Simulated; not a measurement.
# Ba2BiYO6, Hartree-Fock: a self-consistent calculation at fixed positions

Program: an electronic-structure code (development build), plane waves with its own PAW datasets. The cell matches entry 2002487 of the Crystallography Open Database, at 1.020 times its volume per atom.

## Input

Lengths are in Å, energies in eV and positions fractional. Keys for the starting density, mixing and convergence are left out.

```yaml
crystal:
  lattice:
    - [0.0, 4.312577, 4.312577]
    - [4.312577, 0.0, 4.312577]
    - [4.312577, 4.312577, 0.0]
  atoms:
    - { symbol: Ba, position: [0.25, 0.25, 0.25] }
    - { symbol: Ba, position: [0.75, 0.75, 0.75] }
    - { symbol: Bi, position: [0.0, 0.0, 0.0] }
    - { symbol: "Y", position: [0.5, 0.5, 0.5] }
    - { symbol: O, position: [0.754, 0.246, 0.246] }
    - { symbol: O, position: [0.246, 0.754, 0.246] }
    - { symbol: O, position: [0.246, 0.754, 0.754] }
    - { symbol: O, position: [0.754, 0.246, 0.754] }
    - { symbol: O, position: [0.246, 0.246, 0.754] }
    - { symbol: O, position: [0.754, 0.754, 0.246] }
kpoints:
  mp_grid: { grid: [2, 2, 2], shift: [0, 0, 0] }
magnetization:
  spin_polarized: false
scf:
  occupations: { method: fermi_dirac, width: 0.0156 }
hamiltonian:
  pseudopotentials: { kind: paw }
  xc: hf
basis:
  ecutwfc: 420
```

## Result

The hybrid ran on the mesh above. Its free energy and density were then corrected to a 4×4×4 mesh, by adding the change that a PBE run showed between the two meshes.

- Free energy: -31195.6214 eV per cell, -3119.5621 eV per atom (its zero depends on the PAW datasets)
- Valence electrons: 82
- k-points at the start of the run: 3
- Spin: not polarised

Electrons near each atom are the smooth valence density's integral over a sphere (radii in Å: Ba 1.40, Bi 1.40, Y 1.40, O 0.95). The spheres may overlap, only waves up to 11 Å⁻¹ are summed, and the values aren't ionic charges.

| Atom | Electrons |
|---|---|
| Ba 1 | 7.26 |
| Ba 2 | 7.26 |
| Bi 3 | 12.86 |
| Y 4 | 9.07 |
| O 5 | 5.81 |
| O 6 | 5.81 |
| O 7 | 5.81 |
| O 8 | 5.81 |
| O 9 | 5.81 |
| O 10 | 5.81 |

Long-wave Fourier components of the smooth valence density, as its integral over the cell times exp(-iG·r), in electrons:

| h k l | d, Å | Re | Im |
|---|---|---|---|
| 0 0 1 | 4.980 | 4.12 | 0.00 |
| 0 1 0 | 4.980 | 4.12 | 0.00 |
| 1 0 0 | 4.980 | 4.12 | 0.00 |
| 1 1 1 | 4.980 | 4.12 | 0.00 |
| 0 1 1 | 4.313 | 17.2 | 0.00 |
| 1 0 1 | 4.313 | 17.2 | 0.00 |
| 1 1 0 | 4.313 | 17.2 | 0.00 |
| 0 1 -1 | 3.050 | 10.7 | 0.00 |
| 1 0 -1 | 3.050 | 10.7 | 0.00 |
| 1 1 2 | 3.050 | 10.7 | 0.00 |
| 1 -1 0 | 3.050 | 10.7 | 0.00 |
| 1 2 1 | 3.050 | 10.7 | 0.00 |
| 2 1 1 | 3.050 | 10.7 | 0.00 |
| 0 1 2 | 2.601 | 2.00 | 0.00 |

This state isn't known to be the ground state.
